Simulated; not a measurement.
# Cu2Bi2Ba2, r2SCAN: a self-consistent calculation at fixed positions

Program: an electronic-structure code (development build), plane waves with its own PAW datasets. The cell is disordered. It was generated, and needn't be a real material.

## Input

Lengths are in Å, energies in eV and positions fractional. Keys for the starting density, mixing and convergence are left out.

```yaml
crystal:
  lattice:
    - [6.046733, -1.17876, 0.252093]
    - [-0.117106, 4.891531, -3.751044]
    - [1.170564, 1.079051, 5.940588]
  atoms:
    - { symbol: Cu, position: [0.429017, 0.609222, 0.898778] }
    - { symbol: Cu, position: [0.224401, 0.398601, 0.467294] }
    - { symbol: Bi, position: [0.770631, 0.179168, 0.536608] }
    - { symbol: Bi, position: [0.491686, 0.185913, 0.996667] }
    - { symbol: Ba, position: [0.927693, 0.601972, 0.216049] }
    - { symbol: Ba, position: [0.976893, 0.94869, 0.859868] }
kpoints:
  mp_grid: { grid: [3, 4, 4], shift: [0.5, 0.5, 0.5] }
magnetization:
  spin_polarized: false
scf:
  occupations: { method: fermi_dirac }
  lower_state_search: "off"
hamiltonian:
  pseudopotentials: { kind: paw }
  xc: r2scan
basis:
  ecutwfc: 500
```

## Result

- Free energy: -50013.1977 eV per cell, -8335.5330 eV per atom (its zero depends on the PAW datasets)
- Energy extrapolated to zero smearing: -50013.1527 eV per cell
- Valence electrons: 88
- k-points at the start of the run: 24
- Spin: not polarised

Electrons near each atom are the smooth valence density's integral over a sphere (radii in Å: Cu 1.40, Bi 1.40, Ba 1.40). The spheres may overlap, only waves up to 11 Å⁻¹ are summed, and the values aren't ionic charges.

| Atom | Electrons |
|---|---|
| Cu 1 | 18.12 |
| Cu 2 | 18.17 |
| Bi 3 | 12.89 |
| Bi 4 | 12.93 |
| Ba 5 | 7.39 |
| Ba 6 | 7.42 |

Long-wave Fourier components of the smooth valence density, as the integral over the cell of the density times exp(-iG·r), in electrons:

| h k l | d, Å | Re | Im |
|---|---|---|---|
| 1 0 0 | 6.004 | -10.4 | -9.05 |
| 0 1 0 | 5.457 | -16.5 | -15.3 |
| 0 0 1 | 5.447 | 3.05 | 8.41 |
| 0 1 -1 | 5.109 | 9.07 | 14.5 |
| 1 -1 1 | 4.419 | -4.88 | -12.8 |
| 1 -1 0 | 4.312 | 4.74 | 19.7 |
| 1 0 1 | 4.297 | -21.8 | -9.63 |
| 1 0 -1 | 3.814 | -21.6 | 10.1 |
| 1 1 0 | 3.811 | 8.78 | 22.3 |
| 1 1 -1 | 3.516 | 9.17 | -27.0 |
| 0 1 1 | 3.223 | -0.37 | 19.6 |
| 0 2 -1 | 3.014 | -8.79 | -25.1 |
| 0 1 -2 | 3.009 | 2.49 | -8.53 |
| 2 0 0 | 3.002 | 0.72 | 13.3 |

This state isn't known to be the ground state.
